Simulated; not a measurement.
# B2VRh3Ru2Ga2, r2SCAN: a self-consistent calculation at fixed positions

Program: an electronic-structure code (development build), plane waves with its own PAW datasets. The cell is a stack of two films. It was generated, and needn't be a real material.

## Input

Lengths are in Å, energies in eV and positions fractional. Keys for the starting density, mixing and convergence are left out.

```yaml
crystal:
  lattice:
    - [2.873222, 0.052, 0.013121]
    - [0.085826, 4.734118, -0.007091]
    - [0.044876, -0.014695, 9.688083]
  atoms:
    - { symbol: B, position: [0.239521, 0.322615, 0.224869], spin: 0.0 }
    - { symbol: B, position: [0.256829, 0.842339, 0.074114], spin: 0.0 }
    - { symbol: V, position: [0.213581, 0.835609, 0.373478], spin: 2.0 }
    - { symbol: Rh, position: [0.755912, 0.325065, 0.368678], spin: -1.0 }
    - { symbol: Rh, position: [0.749147, 0.59522, 0.147454], spin: 1.0 }
    - { symbol: Rh, position: [0.773003, 0.069181, 0.146257], spin: -1.0 }
    - { symbol: Ru, position: [0.664618, 0.736718, 0.61257], spin: 2.0 }
    - { symbol: Ru, position: [0.623185, 0.225145, 0.834763], spin: -2.0 }
    - { symbol: Ga, position: [0.15977, 0.224908, 0.614174], spin: 0.0 }
    - { symbol: Ga, position: [0.135822, 0.729841, 0.826426], spin: 0.0 }
kpoints:
  mp_grid: { grid: [6, 4, 2], shift: [0.0, 0.5, 0.5] }
magnetization:
  spin_polarized: true
scf:
  occupations: { method: fermi_dirac }
hamiltonian:
  pseudopotentials: { kind: paw }
  xc: r2scan
basis:
  ecutwfc: 500
```

## Result

- Free energy: -41835.2629 eV per cell, -4183.5263 eV per atom (its zero depends on the PAW datasets)
- Energy extrapolated to zero smearing: -41835.1545 eV per cell
- Valence electrons: 128
- k-points at the start of the run: 24
- Spin: collinear
- Total spin moment of the cell: about 0.3 μB

Electrons near each atom are the smooth valence density's integral over a sphere (radii in Å: B 1.15, V 1.40, Rh 1.40, Ru 1.40, Ga 1.40). The spheres may overlap, only waves up to 11 Å⁻¹ are summed, and the values aren't ionic charges. The spin moments are the program's own, from other spheres that don't overlap.

| Atom | Electrons | Spin moment, μB |
|---|---|---|
| B 1 | 3.81 | -0.01 |
| B 2 | 3.67 | 0.00 |
| V 3 | 12.08 | 1.60 |
| Rh 4 | 16.90 | 0.04 |
| Rh 5 | 17.39 | -0.01 |
| Rh 6 | 17.61 | -0.02 |
| Ru 7 | 15.17 | -0.46 |
| Ru 8 | 14.98 | -1.02 |
| Ga 9 | 12.23 | 0.02 |
| Ga 10 | 12.21 | 0.03 |

Long-wave Fourier components of the smooth valence density, as its integral over the cell times exp(-iG·r), in electrons:

| h k l | d, Å | Re | Im |
|---|---|---|---|
| 0 0 1 | 9.688 | -4.64 | -8.34 |
| 0 0 2 | 4.844 | -18.9 | -8.24 |
| 0 1 0 | 4.732 | 1.73 | -1.29 |
| 0 1 -1 | 4.257 | 3.83 | 0.30 |
| 0 1 1 | 4.246 | -0.04 | 2.70 |
| 0 1 -2 | 3.390 | -6.05 | 4.69 |
| 0 1 2 | 3.379 | 8.75 | 0.01 |
| 0 0 3 | 3.229 | -15.4 | -5.81 |
| 1 0 0 | 2.872 | 2.97 | 20.7 |
| 1 0 1 | 2.760 | 14.9 | 5.99 |
| 1 0 -1 | 2.746 | -17.5 | 12.0 |
| 0 1 -3 | 2.671 | -3.30 | -1.99 |
| 0 1 3 | 2.663 | 1.44 | -3.61 |
| 1 1 0 | 2.495 | 11.7 | -4.10 |

This state isn't known to be the ground state.
